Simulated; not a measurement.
# Si2ThOs2, PBE: a self-consistent calculation at fixed positions

Program: an electronic-structure code (development build), plane waves with its own PAW datasets. The cell is disordered. It was generated, and needn't be a real material.

## Input

Lengths are in Å, energies in eV and positions fractional. Keys for the starting density, mixing and convergence are left out.

```yaml
crystal:
  lattice:
    - [4.690702, 0.126038, -1.065787]
    - [-0.21081, 4.880423, -0.398138]
    - [-0.064598, -0.015123, 4.092464]
  atoms:
    - { symbol: Si, position: [0.979439, 0.890265, 0.950288] }
    - { symbol: Si, position: [0.480455, 0.893386, 0.979662] }
    - { symbol: Th, position: [0.756509, 0.401959, 0.103832] }
    - { symbol: Os, position: [0.316499, 0.681368, 0.408642] }
    - { symbol: Os, position: [0.265489, 0.19126, 0.55793] }
kpoints:
  mp_grid: { grid: [4, 4, 5], shift: [0.0, 0.0, 0.0] }
magnetization:
  spin_polarized: false
scf:
  occupations: { method: fermi_dirac }
  lower_state_search: "off"
hamiltonian:
  pseudopotentials: { kind: paw }
  xc: pbe
basis:
  ecutwfc: 420
```

## Result

- Free energy: -37272.8028 eV per cell, -7454.5606 eV per atom (its zero depends on the PAW datasets)
- Energy extrapolated to zero smearing: -37272.7307 eV per cell
- Valence electrons: 52
- k-points at the start of the run: 42
- Spin: not polarised

Electrons near each atom are the smooth valence density's integral over a sphere (radii in Å: Si 1.40, Th 1.40, Os 1.40). The spheres may overlap, only waves up to 11 Å⁻¹ are summed, and the values aren't ionic charges.

| Atom | Electrons |
|---|---|
| Si 1 | 3.66 |
| Si 2 | 4.16 |
| Th 3 | 8.81 |
| Os 4 | 15.18 |
| Os 5 | 14.98 |

Long-wave Fourier components of the smooth valence density, as its integral over the cell times exp(-iG·r), in electrons:

| h k l | d, Å | Re | Im |
|---|---|---|---|
| 0 1 0 | 4.883 | -3.06 | -1.57 |
| 1 0 0 | 4.674 | -6.06 | -16.6 |
| 0 0 1 | 3.962 | -11.6 | -5.02 |
| 1 0 -1 | 3.454 | 3.06 | 19.5 |
| 1 -1 0 | 3.408 | -0.56 | -0.71 |
| 1 1 0 | 3.346 | 2.86 | -6.45 |
| 0 1 -1 | 3.215 | -6.97 | -5.50 |
| 0 1 1 | 2.954 | 5.10 | 5.92 |
| 1 1 -1 | 2.905 | 3.07 | 8.61 |
| 1 -1 -1 | 2.741 | -7.10 | -10.5 |
| 1 0 1 | 2.720 | 4.23 | 17.7 |
| 1 -1 1 | 2.450 | -0.13 | 2.80 |
| 0 2 0 | 2.442 | -8.91 | -7.18 |
| 2 0 0 | 2.337 | -12.1 | 6.50 |

This state isn't known to be the ground state.
